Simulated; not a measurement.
# K2NaF6Mo, r2SCAN: a self-consistent calculation at fixed positions

Program: an electronic-structure code (development build), plane waves with its own PAW datasets. The cell is strained, with displaced atoms. It was generated, and needn't be a real material.

## Input

Lengths are in Å, energies in eV and positions fractional. Keys for the starting density, mixing and convergence are left out.

```yaml
crystal:
  lattice:
    - [-0.025289, 4.242413, 4.196335]
    - [4.175416, -0.079473, 4.250519]
    - [4.060204, 4.181385, 0.035739]
  atoms:
    - { symbol: K, position: [0.27744, 0.232997, 0.22235] }
    - { symbol: K, position: [0.734941, 0.770541, 0.751726] }
    - { symbol: Na, position: [0.519244, 0.483732, 0.480877] }
    - { symbol: F, position: [0.761107, 0.215492, 0.25184] }
    - { symbol: F, position: [0.225476, 0.765237, 0.241526] }
    - { symbol: F, position: [0.24, 0.757664, 0.779872] }
    - { symbol: F, position: [0.751383, 0.233725, 0.729229] }
    - { symbol: F, position: [0.237164, 0.238263, 0.758966] }
    - { symbol: F, position: [0.731478, 0.742787, 0.261249] }
    - { symbol: Mo, position: [0.997905, 0.982346, 0.998163] }
kpoints:
  mp_grid: { grid: [4, 4, 4], shift: [0.0, 0.0, 0.0] }
magnetization:
  spin_polarized: false
scf:
  occupations: { method: fermi_dirac }
  lower_state_search: "off"
hamiltonian:
  pseudopotentials: { kind: paw }
  xc: r2scan
basis:
  ecutwfc: 500
```

## Result

- Free energy: -14408.9396 eV per cell, -1440.8940 eV per atom (its zero depends on the PAW datasets)
- Energy extrapolated to zero smearing: -14408.7706 eV per cell
- Valence electrons: 83
- k-points at the start of the run: 36
- Spin: not polarised

Electrons near each atom are the smooth valence density's integral over a sphere (radii in Å: K 1.40, Na 1.40, F 0.96, Mo 1.40). The spheres may overlap, only waves up to 11 Å⁻¹ are summed, and the values aren't ionic charges.

| Atom | Electrons |
|---|---|
| K 1 | 7.81 |
| K 2 | 7.82 |
| Na 3 | 8.85 |
| F 4 | 6.77 |
| F 5 | 6.76 |
| F 6 | 6.82 |
| F 7 | 6.74 |
| F 8 | 6.74 |
| F 9 | 6.75 |
| Mo 10 | 13.06 |

Long-wave Fourier components of the smooth valence density, as the integral over the cell of the density times exp(-iG·r), in electrons:

| h k l | d, Å | Re | Im |
|---|---|---|---|
| 0 1 0 | 4.940 | 7.76 | 0.46 |
| 1 0 0 | 4.855 | 2.80 | 1.29 |
| 1 1 1 | 4.817 | 3.05 | 0.46 |
| 0 0 1 | 4.761 | 4.65 | -0.87 |
| 1 0 1 | 4.250 | 17.2 | -3.24 |
| 1 1 0 | 4.205 | 17.0 | 1.71 |
| 0 1 1 | 4.128 | 17.5 | 3.29 |
| 1 -1 0 | 3.012 | 13.4 | -1.88 |
| 0 1 -1 | 2.995 | 13.1 | 1.35 |
| 2 1 1 | 2.983 | 13.6 | -4.09 |
| 1 2 1 | 2.978 | 13.0 | 2.89 |
| 1 0 -1 | 2.915 | 12.8 | -5.73 |
| 1 1 2 | 2.913 | 13.4 | 2.44 |
| 1 -1 1 | 2.586 | -1.17 | -0.42 |

This state isn't known to be the ground state.
